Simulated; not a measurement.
# Cs2Au2Sm2, a composed functional: a self-consistent calculation at fixed positions

Program: an electronic-structure code (development build), plane waves with its own PAW datasets. The cell is a known structure type with other elements put in, at an estimated volume. It was generated, and needn't be a real material.

## Input

Lengths are in Å, energies in eV and positions fractional. Keys for the starting density, mixing and convergence are left out.

```yaml
crystal:
  lattice:
    - [4.949429, 0.0, 0.0]
    - [-2.474715, 4.286333, 0.0]
    - [0.0, 0.0, 9.193345]
  atoms:
    - { symbol: Cs, position: [0.3333, 0.6667, 0.75] }
    - { symbol: Cs, position: [0.6666, 0.3333, 0.25] }
    - { symbol: Au, position: [0.3333, 0.6667, 0.25] }
    - { symbol: Au, position: [0.6666, 0.3333, 0.75] }
    - { symbol: Sm, position: [0.0, 0.0, 0.0] }
    - { symbol: Sm, position: [0.0, 0.0, 0.5] }
kpoints:
  mp_grid: { grid: [4, 4, 2], shift: [0.0, 0.0, 0.5] }
magnetization:
  spin_polarized: false
scf:
  occupations: { method: fermi_dirac }
  lower_state_search: "off"
hamiltonian:
  pseudopotentials: { kind: paw }
  xc: { exchange: rpbe, correlation: lda }
basis:
  ecutwfc: 420
```

## Result

- Free energy: -54640.7991 eV per cell, -9106.7999 eV per atom (its zero depends on the PAW datasets)
- Energy extrapolated to zero smearing: -54640.2439 eV per cell
- Valence electrons: 88
- k-points at the start of the run: 7
- Spin: not polarised

Electrons near each atom are the smooth valence density's integral over a sphere (radii in Å: Cs 1.40, Au 1.40, Sm 1.40). The spheres may overlap, only waves up to 11 Å⁻¹ are summed, and the values aren't ionic charges.

| Atom | Electrons |
|---|---|
| Cs 1 | 6.89 |
| Cs 2 | 6.89 |
| Au 3 | 17.95 |
| Au 4 | 17.95 |
| Sm 5 | 13.70 |
| Sm 6 | 13.70 |

Long-wave Fourier components of the smooth valence density, as its integral over the cell times exp(-iG·r), in electrons:

| h k l | d, Å | Re | Im |
|---|---|---|---|
| 0 0 2 | 4.597 | -17.8 | 0.00 |
| 0 1 0 | 4.286 | 2.57 | 0.00 |
| 1 0 0 | 4.286 | 2.56 | -0.01 |
| 1 -1 0 | 4.286 | 2.56 | -0.01 |
| 0 1 1 | 3.885 | 16.9 | 0.00 |
| 0 1 -1 | 3.885 | -16.9 | 0.00 |
| 1 0 1 | 3.885 | -16.9 | -0.01 |
| 1 0 -1 | 3.885 | 16.9 | 0.01 |
| 1 -1 1 | 3.885 | 16.9 | 0.01 |
| 1 -1 -1 | 3.885 | -16.9 | -0.01 |
| 0 1 2 | 3.135 | 33.6 | 0.00 |
| 0 1 -2 | 3.135 | 33.6 | 0.00 |
| 1 0 2 | 3.135 | 33.6 | 0.00 |
| 1 0 -2 | 3.135 | 33.6 | 0.00 |

A later search on this cell and these settings reached a state 10 meV per atom lower, so the state above isn't the ground state.
